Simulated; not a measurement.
# CsTa3O10Ca2, r2SCAN: a self-consistent calculation at fixed positions

Program: an electronic-structure code (development build), plane waves with its own PAW datasets. The cell is strained, with displaced atoms. It was generated, and needn't be a real material.

## Input

Lengths are in Å, energies in eV and positions fractional. Keys for the starting density, mixing and convergence are left out.

```yaml
crystal:
  lattice:
    - [3.87036339, 0.00947181, 0.06554624]
    - [0.00947181, 3.87463199, 0.12856963]
    - [0.25862779, 0.50730112, 14.98273212]
  atoms:
    - { symbol: Cs, position: [0.4973992, 0.5014612, 0.49739903] }
    - { symbol: Ta, position: [0.01323305, 0.99117898, 0.00429624] }
    - { symbol: Ta, position: [0.02487525, 0.97080519, 0.27606519] }
    - { symbol: Ta, position: [0.99961658, 0.00948055, 0.72067054] }
    - { symbol: O, position: [0.01681694, 0.49039953, 0.25432723] }
    - { symbol: O, position: [0.47813394, 0.99343522, 0.25894763] }
    - { symbol: O, position: [0.98754543, 0.48487779, 0.74334376] }
    - { symbol: O, position: [0.50897757, 0.98590583, 0.74309918] }
    - { symbol: O, position: [0.99361485, 0.98595396, 0.13159622] }
    - { symbol: O, position: [0.9878542, 0.0154712, 0.88111419] }
    - { symbol: O, position: [0.99663924, 0.99539188, 0.38907521] }
    - { symbol: O, position: [0.0103742, 0.99111878, 0.61272495] }
    - { symbol: Ca, position: [0.48475433, 0.49524986, 0.14798955] }
    - { symbol: Ca, position: [0.49305219, 0.50488209, 0.85039535] }
    - { symbol: O, position: [0.02310946, 0.50360366, 0.99492632] }
    - { symbol: O, position: [0.51034052, 0.00084987, 0.00307093] }
kpoints:
  mp_grid: { grid: [5, 5, 2], shift: [0.5, 0.0, 0.5] }
magnetization:
  spin_polarized: false
scf:
  occupations: { method: fermi_dirac }
  lower_state_search: "off"
hamiltonian:
  pseudopotentials: { kind: paw }
  xc: r2scan
basis:
  ecutwfc: 500
```

## Result

- Free energy: -44870.0618 eV per cell, -2804.3789 eV per atom (its zero depends on the PAW datasets)
- Energy extrapolated to zero smearing: -44870.0618 eV per cell
- Valence electrons: 128
- k-points at the start of the run: 25
- Spin: not polarised

Electrons near each atom are the smooth valence density's integral over a sphere (radii in Å: Cs 1.40, Ta 1.40, O 0.95, Ca 1.40). The spheres may overlap, only waves up to 11 Å⁻¹ are summed, and the values aren't ionic charges.

| Atom | Electrons |
|---|---|
| Cs 1 | 6.69 |
| Ta 2 | 12.55 |
| Ta 3 | 12.85 |
| Ta 4 | 12.85 |
| O 5 | 5.89 |
| O 6 | 5.94 |
| O 7 | 5.88 |
| O 8 | 5.88 |
| O 9 | 5.85 |
| O 10 | 5.84 |
| O 11 | 5.87 |
| O 12 | 5.98 |
| Ca 13 | 8.40 |
| Ca 14 | 8.38 |
| O 15 | 5.88 |
| O 16 | 5.89 |

Long-wave Fourier components of the smooth valence density, as its integral over the cell times exp(-iG·r), in electrons:

| h k l | d, Å | Re | Im |
|---|---|---|---|
| 0 0 1 | 14.951 | 21.3 | -0.68 |
| 0 0 2 | 7.476 | -17.4 | -0.68 |
| 0 0 3 | 4.984 | 10.6 | 0.04 |
| 1 0 0 | 3.869 | 27.3 | -3.57 |
| 0 1 0 | 3.868 | 27.2 | 1.85 |
| 0 1 1 | 3.807 | 3.16 | -0.66 |
| 1 0 1 | 3.776 | -2.05 | -0.94 |
| 0 0 4 | 3.738 | 23.9 | 1.86 |
| 1 0 -1 | 3.715 | 4.49 | -0.54 |
| 0 1 -1 | 3.686 | -1.21 | 0.56 |
| 0 1 2 | 3.533 | -4.97 | -1.26 |
| 1 0 2 | 3.485 | -5.55 | 0.23 |
| 1 0 -2 | 3.389 | -4.61 | 1.33 |
| 0 1 -2 | 3.345 | -4.81 | 0.78 |

This state isn't known to be the ground state.
